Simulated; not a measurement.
# CdCl2, HSE06 with spin-orbit coupling: a self-consistent calculation at fixed positions

Program: an electronic-structure code (development build), plane waves with its own PAW datasets. The cell is strained, with displaced atoms. It was generated, and needn't be a real material.

## Input

Lengths are in Å, energies in eV and positions fractional. Keys for the starting density, mixing and convergence are left out.

```yaml
crystal:
  lattice:
    - [1.184407, -3.663153, 0.013864]
    - [0.000702, 2.037912, -3.298716]
    - [6.236285, 0.01451, 0.007635]
  atoms:
    - { symbol: Cd, position: [0.044418, 0.966141, 0.025952] }
    - { symbol: Cl, position: [0.464627, 0.72977, 0.781972] }
    - { symbol: Cl, position: [0.481721, 0.20726, 0.248945] }
kpoints:
  mp_grid: { grid: [4, 3, 2], shift: [0, 0, 0] }
magnetization:
  noncollinear: true
  spin_orbit: true
scf:
  occupations: { method: cold, width: 0.163 }
hamiltonian:
  pseudopotentials: { kind: paw_fr }
  xc: hse06
basis:
  ecutwfc: 420
```

## Result

The hybrid ran on the mesh above. Its free energy and density were then corrected to a 6×6×3 mesh, by adding the change that a PBE run showed between the two meshes.

- Free energy: -10420.6545 eV per cell, -3473.5515 eV per atom (its zero depends on the PAW datasets)
- Valence electrons: 34
- k-points at the start of the run: 14
- Spin: spinor wavefunctions, with every site's spin moment under 0.01 μB

Electrons near each atom are the smooth valence density's integral over a sphere (radii in Å: Cd 1.40, Cl 1.28). The spheres may overlap, only waves up to 11 Å⁻¹ are summed, and the values aren't ionic charges.

| Atom | Electrons |
|---|---|
| Cd 1 | 18.71 |
| Cl 2 | 6.27 |
| Cl 3 | 6.30 |

Long-wave Fourier components of the smooth valence density, as its integral over the cell times exp(-iG·r), in electrons:

| h k l | d, Å | Re | Im |
|---|---|---|---|
| 0 0 1 | 5.833 | 18.5 | -2.94 |
| 0 1 0 | 3.292 | 14.4 | 3.11 |
| 1 -1 0 | 3.290 | 11.5 | -6.67 |
| 1 0 1 | 3.267 | 12.3 | -6.07 |
| 0 1 1 | 3.128 | 6.46 | -0.06 |
| 1 -1 1 | 3.127 | 3.50 | -7.50 |
| 1 0 0 | 3.112 | 5.91 | -5.07 |
| 0 0 2 | 2.917 | 6.11 | -2.98 |
| 0 1 -1 | 2.662 | 17.0 | 6.23 |
| 1 -1 -1 | 2.661 | 17.3 | -3.60 |
| 1 0 2 | 2.646 | 15.8 | -7.16 |
| 0 1 2 | 2.419 | 9.91 | -1.30 |
| 1 -1 2 | 2.418 | 7.30 | -8.22 |
| 1 0 -1 | 2.414 | 10.5 | -1.56 |

This state isn't known to be the ground state.
